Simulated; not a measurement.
# CrDyO3, r2SCANh: a self-consistent calculation at fixed positions

Program: an electronic-structure code (development build), plane waves with its own PAW datasets. The cell is a known structure type with other elements put in, at an estimated volume. It was generated, and needn't be a real material.

## Input

Lengths are in Å, energies in eV and positions fractional. Keys for the starting density, mixing and convergence are left out.

```yaml
crystal:
  lattice:
    - [3.851739, 0.0, 0.0]
    - [0.0, 3.851739, 0.0]
    - [0.0, 0.0, 3.851739]
  atoms:
    - { symbol: Cr, position: [0.5, 0.5, 0.5] }
    - { symbol: Dy, position: [0.0, 0.0, 0.0] }
    - { symbol: O, position: [0.5, 0.5, 0.0] }
    - { symbol: O, position: [0.0, 0.5, 0.5] }
    - { symbol: O, position: [0.5, 0.0, 0.5] }
kpoints:
  mp_grid: { grid: [3, 3, 3], shift: [0, 0, 0] }
magnetization:
  spin_polarized: false
scf:
  occupations: { method: fermi_dirac }
hamiltonian:
  pseudopotentials: { kind: paw }
  xc: r2scanh
basis:
  ecutwfc: 500
```

## Result

The hybrid ran on the mesh above. Its free energy and density were then corrected to a 5×5×5 mesh, by adding the change that an r2SCAN run showed between the two meshes.

- Free energy: -15702.6207 eV per cell, -3140.5241 eV per atom (its zero depends on the PAW datasets)
- Valence electrons: 52
- Spin: not polarised

Electrons near each atom are the smooth valence density's integral over a sphere (radii in Å: Cr 1.40, Dy 1.40, O 0.95). The spheres may overlap, only waves up to 11 Å⁻¹ are summed, and the values aren't ionic charges.

| Atom | Electrons |
|---|---|
| Cr 1 | 14.58 |
| Dy 2 | 17.66 |
| O 3 | 5.76 |
| O 4 | 5.76 |
| O 5 | 5.76 |

Long-wave Fourier components of the smooth valence density, as the integral over the cell of the density times exp(-iG·r), in electrons:

| h k l | d, Å | Re | Im |
|---|---|---|---|
| 0 0 1 | 3.852 | -1.07 | 0.00 |
| 0 1 0 | 3.852 | -1.07 | 0.00 |
| 1 0 0 | 3.852 | -1.07 | 0.00 |
| 0 1 1 | 2.724 | 16.2 | 0.00 |
| 0 1 -1 | 2.724 | 16.2 | 0.00 |
| 1 0 1 | 2.724 | 16.1 | 0.00 |
| 1 0 -1 | 2.724 | 16.2 | 0.00 |
| 1 1 0 | 2.724 | 16.2 | 0.00 |
| 1 -1 0 | 2.724 | 16.2 | 0.00 |
| 1 1 1 | 2.224 | 13.0 | 0.00 |
| 1 1 -1 | 2.224 | 13.0 | 0.00 |
| 1 -1 1 | 2.224 | 13.0 | 0.00 |
| 1 -1 -1 | 2.224 | 13.0 | 0.00 |
| 0 0 2 | 1.926 | 23.1 | 0.00 |

A later search on this cell and these settings reached a state 55 meV per atom lower, so the state above isn't the ground state. Spin polarisation was switched off, and a magnetic state may lie much lower.
